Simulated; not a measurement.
# Tm2In2Ni8, a composed functional: a self-consistent calculation at fixed positions

Program: an electronic-structure code (development build), plane waves with its own PAW datasets. The cell is strained, with displaced atoms. It was generated, and needn't be a real material.

## Input

Lengths are in Å, energies in eV and positions fractional. Keys for the starting density, mixing and convergence are left out.

```yaml
crystal:
  lattice:
    - [-3.460429, -0.117312, 3.487665]
    - [3.532779, -0.014941, 3.560015]
    - [0.102372, 6.871457, -0.132253]
  atoms:
    - { symbol: Tm, position: [0.028574, 0.509205, 0.731889] }
    - { symbol: Tm, position: [0.477178, 0.029329, 0.226286] }
    - { symbol: In, position: [0.035532, 0.973629, 0.993137] }
    - { symbol: In, position: [0.504002, 0.566913, 0.501831] }
    - { symbol: Ni, position: [0.988737, 0.767656, 0.413148] }
    - { symbol: Ni, position: [0.484304, 0.270781, 0.872196] }
    - { symbol: Ni, position: [0.204734, 0.987887, 0.632623] }
    - { symbol: Ni, position: [0.719015, 0.492712, 0.111599] }
    - { symbol: Ni, position: [0.272955, 0.47197, 0.124908] }
    - { symbol: Ni, position: [0.712102, 0.963488, 0.634049] }
    - { symbol: Ni, position: [0.042092, 0.23767, 0.430517] }
    - { symbol: Ni, position: [0.482802, 0.759553, 0.886707] }
kpoints:
  mp_grid: { grid: [4, 4, 3], shift: [0.5, 0.0, 0.0] }
magnetization:
  spin_polarized: false
scf:
  occupations: { method: fermi_dirac }
  lower_state_search: standard
hamiltonian:
  pseudopotentials: { kind: paw }
  xc: { exchange: r2scan, correlation: pbesol }
basis:
  ecutwfc: 500
```

## Result

- Free energy: -83905.9319 eV per cell, -6992.1610 eV per atom (its zero depends on the PAW datasets)
- Energy extrapolated to zero smearing: -83905.5124 eV per cell
- Valence electrons: 216
- k-points at the start of the run: 24
- Spin: not polarised

Electrons near each atom are the smooth valence density's integral over a sphere (radii in Å: Tm 1.40, In 1.40, Ni 1.38). The spheres may overlap, only waves up to 11 Å⁻¹ are summed, and the values aren't ionic charges.

| Atom | Electrons |
|---|---|
| Tm 1 | 21.30 |
| Tm 2 | 21.19 |
| In 3 | 11.67 |
| In 4 | 11.70 |
| Ni 5 | 18.07 |
| Ni 6 | 17.98 |
| Ni 7 | 18.53 |
| Ni 8 | 17.85 |
| Ni 9 | 17.96 |
| Ni 10 | 18.03 |
| Ni 11 | 18.08 |
| Ni 12 | 18.07 |

Long-wave Fourier components of the smooth valence density, as its integral over the cell times exp(-iG·r), in electrons:

| h k l | d, Å | Re | Im |
|---|---|---|---|
| 0 0 1 | 6.865 | -2.26 | 10.3 |
| 0 1 0 | 5.015 | 2.14 | 4.92 |
| 1 0 0 | 4.909 | -5.51 | -14.7 |
| 1 0 -1 | 4.087 | -39.8 | -6.11 |
| 0 1 -1 | 4.061 | -15.3 | -11.9 |
| 0 1 1 | 4.039 | -31.2 | -1.34 |
| 1 0 1 | 3.905 | -38.4 | 3.43 |
| 1 1 0 | 3.521 | -16.9 | 0.61 |
| 1 -1 0 | 3.495 | 0.75 | -4.07 |
| 0 0 2 | 3.433 | 1.23 | -13.2 |
| 1 1 -1 | 3.183 | 7.14 | 2.80 |
| 1 -1 -1 | 3.153 | 4.07 | -2.16 |
| 1 1 1 | 3.085 | 4.82 | 1.64 |
| 1 -1 1 | 3.077 | -11.1 | -12.7 |

This state isn't known to be the ground state.
